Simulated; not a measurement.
# Gd2S4, r2SCAN: a self-consistent calculation at fixed positions

Program: an electronic-structure code (development build), plane waves with its own PAW datasets. The cell matches entry 4343635 of the Crystallography Open Database, at 1.028 times its volume per atom.

## Input

Lengths are in Å, energies in eV and positions fractional. Keys for the starting density, mixing and convergence are left out.

```yaml
crystal:
  lattice:
    - [0.0, 3.977932, 3.977932]
    - [3.977932, 0.0, 3.977932]
    - [3.977932, 3.977932, 0.0]
  atoms:
    - { symbol: Gd, position: [0.0, 0.0, 0.0] }
    - { symbol: Gd, position: [0.25, 0.25, 0.25] }
    - { symbol: S, position: [0.625, 0.625, 0.625] }
    - { symbol: S, position: [0.125, 0.625, 0.625] }
    - { symbol: S, position: [0.625, 0.625, 0.125] }
    - { symbol: S, position: [0.625, 0.125, 0.625] }
kpoints:
  mp_grid: { grid: [4, 4, 4], shift: [0.0, 0.0, 0.0] }
magnetization:
  spin_polarized: false
scf:
  occupations: { method: fermi_dirac }
  lower_state_search: standard
hamiltonian:
  pseudopotentials: { kind: paw }
  xc: r2scan
basis:
  ecutwfc: 500
```

## Result

- Free energy: -22302.7757 eV per cell, -3717.1293 eV per atom (its zero depends on the PAW datasets)
- Energy extrapolated to zero smearing: -22302.6748 eV per cell
- Valence electrons: 60
- k-points at the start of the run: 36 (the crystal's symmetry wasn't imposed)
- Spin: not polarised

Electrons near each atom are the smooth valence density's integral over a sphere (radii in Å: Gd 1.40, S 1.32). The spheres may overlap, only waves up to 11 Å⁻¹ are summed, and the values aren't ionic charges.

| Atom | Electrons |
|---|---|
| Gd 1 | 15.80 |
| Gd 2 | 15.80 |
| S 3 | 5.19 |
| S 4 | 5.19 |
| S 5 | 5.19 |
| S 6 | 5.19 |

Long-wave Fourier components of the smooth valence density, as the integral over the cell of the density times exp(-iG·r), in electrons:

| h k l | d, Å | Re | Im |
|---|---|---|---|
| 0 0 1 | 4.593 | 7.72 | -7.72 |
| 0 1 0 | 4.593 | 7.72 | -7.72 |
| 1 0 0 | 4.593 | 7.72 | -7.72 |
| 1 1 1 | 4.593 | 7.72 | 7.72 |
| 0 1 -1 | 2.813 | 19.8 | 0.00 |
| 1 0 -1 | 2.813 | 19.8 | 0.00 |
| 1 1 2 | 2.813 | 19.8 | 0.00 |
| 1 2 1 | 2.813 | 19.8 | 0.00 |
| 1 -1 0 | 2.813 | 19.8 | 0.00 |
| 2 1 1 | 2.813 | 19.8 | 0.00 |
| 0 1 2 | 2.399 | 10.9 | 10.9 |
| 0 2 1 | 2.399 | 10.9 | 10.9 |
| 1 0 2 | 2.399 | 10.9 | 10.9 |
| 1 1 -1 | 2.399 | 10.9 | -10.9 |

This state isn't known to be the ground state. Spin polarisation was switched off, and a magnetic state may lie much lower.
